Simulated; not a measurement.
# SnSe4Cu2Mg, PBE: a self-consistent calculation at fixed positions

Program: an electronic-structure code (development build), plane waves with its own PAW datasets. The cell is disordered. It was generated, and needn't be a real material.

## Input

Lengths are in Å, energies in eV and positions fractional. Keys for the starting density, mixing and convergence are left out.

```yaml
crystal:
  lattice:
    - [5.621469, 0.103935, 0.01567]
    - [-0.215069, 5.579828, 0.057366]
    - [0.531953, 0.289647, 6.700879]
  atoms:
    - { symbol: Sn, position: [0.986616, 0.852655, 0.471885] }
    - { symbol: Se, position: [0.190596, 0.804066, 0.903295] }
    - { symbol: Se, position: [0.565098, 0.115521, 0.321676] }
    - { symbol: Se, position: [0.560857, 0.467122, 0.814758] }
    - { symbol: Se, position: [0.573246, 0.620899, 0.223416] }
    - { symbol: Cu, position: [0.698098, 0.967659, 0.87952] }
    - { symbol: Cu, position: [0.096083, 0.260554, 0.14124] }
    - { symbol: Mg, position: [0.073697, 0.342757, 0.678708] }
kpoints:
  mp_grid: { grid: [3, 3, 3], shift: [0.0, 0.5, 0.5] }
magnetization:
  spin_polarized: false
scf:
  occupations: { method: fermi_dirac }
  lower_state_search: "off"
hamiltonian:
  pseudopotentials: { kind: paw }
  xc: pbe
basis:
  ecutwfc: 420
```

## Result

- Free energy: -43072.1907 eV per cell, -5384.0238 eV per atom (its zero depends on the PAW datasets)
- Energy extrapolated to zero smearing: -43072.1109 eV per cell
- Valence electrons: 126
- k-points at the start of the run: 14
- Spin: not polarised

Electrons near each atom are the smooth valence density's integral over a sphere (radii in Å: Sn 1.40, Se 1.40, Cu 1.40, Mg 1.40). The spheres may overlap, only waves up to 11 Å⁻¹ are summed, and the values aren't ionic charges.

| Atom | Electrons |
|---|---|
| Sn 1 | 12.01 |
| Se 2 | 14.72 |
| Se 3 | 14.72 |
| Se 4 | 14.71 |
| Se 5 | 14.64 |
| Cu 6 | 17.97 |
| Cu 7 | 17.89 |
| Mg 8 | 8.63 |

Long-wave Fourier components of the smooth valence density, as its integral over the cell times exp(-iG·r), in electrons:

| h k l | d, Å | Re | Im |
|---|---|---|---|
| 0 0 1 | 6.696 | 22.2 | -1.42 |
| 1 0 0 | 5.602 | -5.53 | 7.73 |
| 0 1 0 | 5.576 | 9.34 | -1.05 |
| 1 0 1 | 4.485 | -7.92 | 1.21 |
| 0 1 1 | 4.399 | -11.5 | -0.79 |
| 0 1 -1 | 4.179 | 10.6 | 2.85 |
| 1 0 -1 | 4.130 | -4.03 | -7.37 |
| 1 -1 0 | 4.000 | 12.9 | 14.6 |
| 1 1 0 | 3.905 | 4.34 | 3.51 |
| 1 1 1 | 3.522 | -10.0 | 2.51 |
| 1 -1 1 | 3.469 | 3.92 | 9.72 |
| 1 -1 -1 | 3.401 | -1.08 | 22.3 |
| 0 0 2 | 3.348 | -20.6 | 22.1 |
| 1 1 -1 | 3.242 | 16.4 | -23.1 |

This state isn't known to be the ground state.
